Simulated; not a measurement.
# LuSi2Pt3, BLYP: a self-consistent calculation at fixed positions

Program: an electronic-structure code (development build), plane waves with its own PAW datasets. The cell is a known structure type with other elements put in, then strained and with its atoms displaced. It was generated, and needn't be a real material.

## Input

Lengths are in Å, energies in eV and positions fractional. Keys for the starting density, mixing and convergence are left out.

```yaml
crystal:
  lattice:
    - [5.749229, 0.045393, -0.004222]
    - [-2.835303, 4.773572, -0.02935]
    - [-0.002584, -0.022233, 3.314069]
  atoms:
    - { symbol: Lu, position: [0.973205, 0.969304, 0.075154] }
    - { symbol: Si, position: [0.334574, 0.66102, 0.052948] }
    - { symbol: Si, position: [0.648634, 0.347958, 0.989821] }
    - { symbol: Pt, position: [0.562019, 0.00804, 0.468611] }
    - { symbol: Pt, position: [0.557031, 0.510831, 0.492083] }
    - { symbol: Pt, position: [0.992514, 0.465571, 0.513266] }
kpoints:
  mp_grid: { grid: [4, 4, 5], shift: [0.5, 0.5, 0.0] }
magnetization:
  spin_polarized: false
scf:
  occupations: { method: fermi_dirac }
  lower_state_search: "off"
hamiltonian:
  pseudopotentials: { kind: paw }
  xc: blyp
basis:
  ecutwfc: 420
```

## Result

- Free energy: -53681.4548 eV per cell, -8946.9091 eV per atom (its zero depends on the PAW datasets)
- Energy extrapolated to zero smearing: -53681.4060 eV per cell
- Valence electrons: 87
- k-points at the start of the run: 40
- Spin: not polarised

Electrons near each atom are the smooth valence density's integral over a sphere (radii in Å: Lu 1.40, Si 1.40, Pt 1.40). The spheres may overlap, only waves up to 11 Å⁻¹ are summed, and the values aren't ionic charges.

| Atom | Electrons |
|---|---|
| Lu 1 | 22.95 |
| Si 2 | 4.40 |
| Si 3 | 5.38 |
| Pt 4 | 17.67 |
| Pt 5 | 17.88 |
| Pt 6 | 17.57 |

Long-wave Fourier components of the smooth valence density, as its integral over the cell times exp(-iG·r), in electrons:

| h k l | d, Å | Re | Im |
|---|---|---|---|
| 1 0 0 | 4.966 | 5.44 | 15.0 |
| 1 -1 0 | 4.896 | 4.91 | 2.53 |
| 0 1 0 | 4.795 | 3.67 | 1.24 |
| 0 0 1 | 3.314 | -16.4 | -10.6 |
| 2 -1 0 | 2.874 | 7.52 | 3.51 |
| 1 1 0 | 2.813 | 7.32 | 3.42 |
| 1 -2 0 | 2.775 | 7.40 | -1.88 |
| 1 0 -1 | 2.767 | 20.0 | -1.22 |
| 1 -1 1 | 2.752 | 23.8 | -9.24 |
| 1 0 1 | 2.746 | 23.6 | -9.22 |
| 0 1 -1 | 2.743 | 21.3 | 14.1 |
| 1 -1 -1 | 2.737 | 22.7 | 4.19 |
| 0 1 1 | 2.709 | 24.7 | -4.70 |
| 2 0 0 | 2.483 | 35.6 | -6.28 |

This state isn't known to be the ground state.
